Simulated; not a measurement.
# DyGe6Fe6, PBE: a self-consistent calculation at fixed positions

Program: an electronic-structure code (development build), plane waves with its own PAW datasets. The cell is a known structure type with other elements put in, then strained and with its atoms displaced. It was generated, and needn't be a real material.

## Input

Lengths are in Å, energies in eV and positions fractional. Keys for the starting density, mixing and convergence are left out.

```yaml
crystal:
  lattice:
    - [2.745864, 4.614289, -0.104543]
    - [-2.596743, 4.528194, -0.073527]
    - [-0.048548, -0.160925, 8.165666]
  atoms:
    - { symbol: Dy, position: [0.003924, 0.961112, 0.013378] }
    - { symbol: Ge, position: [0.308346, 0.33236, 0.483774] }
    - { symbol: Ge, position: [0.63415, 0.655585, 0.502854] }
    - { symbol: Ge, position: [0.326926, 0.35245, 0.018816] }
    - { symbol: Ge, position: [0.664934, 0.680893, 0.002214] }
    - { symbol: Ge, position: [0.002454, 0.969384, 0.336051] }
    - { symbol: Ge, position: [0.972008, 0.976996, 0.644961] }
    - { symbol: Fe, position: [0.509979, 0.504679, 0.254969] }
    - { symbol: Fe, position: [0.504749, 0.006346, 0.236037] }
    - { symbol: Fe, position: [0.004012, 0.492151, 0.247199] }
    - { symbol: Fe, position: [0.012848, 0.531882, 0.746752] }
    - { symbol: Fe, position: [0.506048, 0.997451, 0.747786] }
    - { symbol: Fe, position: [0.492774, 0.463798, 0.744646] }
kpoints:
  mp_grid: { grid: [4, 4, 3], shift: [0.5, 0.5, 0.0] }
magnetization:
  spin_polarized: false
scf:
  occupations: { method: fermi_dirac }
  lower_state_search: "off"
hamiltonian:
  pseudopotentials: { kind: paw }
  xc: pbe
basis:
  ecutwfc: 420
```

## Result

- Free energy: -63255.0582 eV per cell, -4865.7737 eV per atom (its zero depends on the PAW datasets)
- Energy extrapolated to zero smearing: -63254.3788 eV per cell
- Valence electrons: 200
- k-points at the start of the run: 24
- Spin: not polarised

Electrons near each atom are the smooth valence density's integral over a sphere (radii in Å: Dy 1.40, Ge 1.40, Fe 1.40). The spheres may overlap, only waves up to 11 Å⁻¹ are summed, and the values aren't ionic charges.

| Atom | Electrons |
|---|---|
| Dy 1 | 18.05 |
| Ge 2 | 13.06 |
| Ge 3 | 13.00 |
| Ge 4 | 13.24 |
| Ge 5 | 13.14 |
| Ge 6 | 13.00 |
| Ge 7 | 12.96 |
| Fe 8 | 15.91 |
| Fe 9 | 15.88 |
| Fe 10 | 15.86 |
| Fe 11 | 15.79 |
| Fe 12 | 15.75 |
| Fe 13 | 15.78 |

Long-wave Fourier components of the smooth valence density, as its integral over the cell times exp(-iG·r), in electrons:

| h k l | d, Å | Re | Im |
|---|---|---|---|
| 0 0 1 | 8.161 | 3.71 | -5.24 |
| 1 0 0 | 4.676 | -11.6 | -1.31 |
| 1 1 0 | 4.567 | -11.1 | 15.1 |
| 0 1 0 | 4.547 | -12.4 | 7.62 |
| 1 0 -1 | 4.109 | 4.96 | 1.66 |
| 0 0 2 | 4.080 | -27.9 | -8.38 |
| 1 1 -1 | 4.053 | 6.27 | 4.08 |
| 1 0 1 | 4.007 | 1.05 | -0.91 |
| 0 1 -1 | 3.989 | 6.26 | 3.16 |
| 0 1 1 | 3.955 | 2.53 | 3.26 |
| 1 1 1 | 3.921 | -7.30 | 2.11 |
| 1 0 -2 | 3.120 | 7.47 | -1.47 |
| 1 1 -2 | 3.103 | 8.10 | -7.02 |
| 0 1 -2 | 3.052 | 7.67 | 7.45 |

This state isn't known to be the ground state.
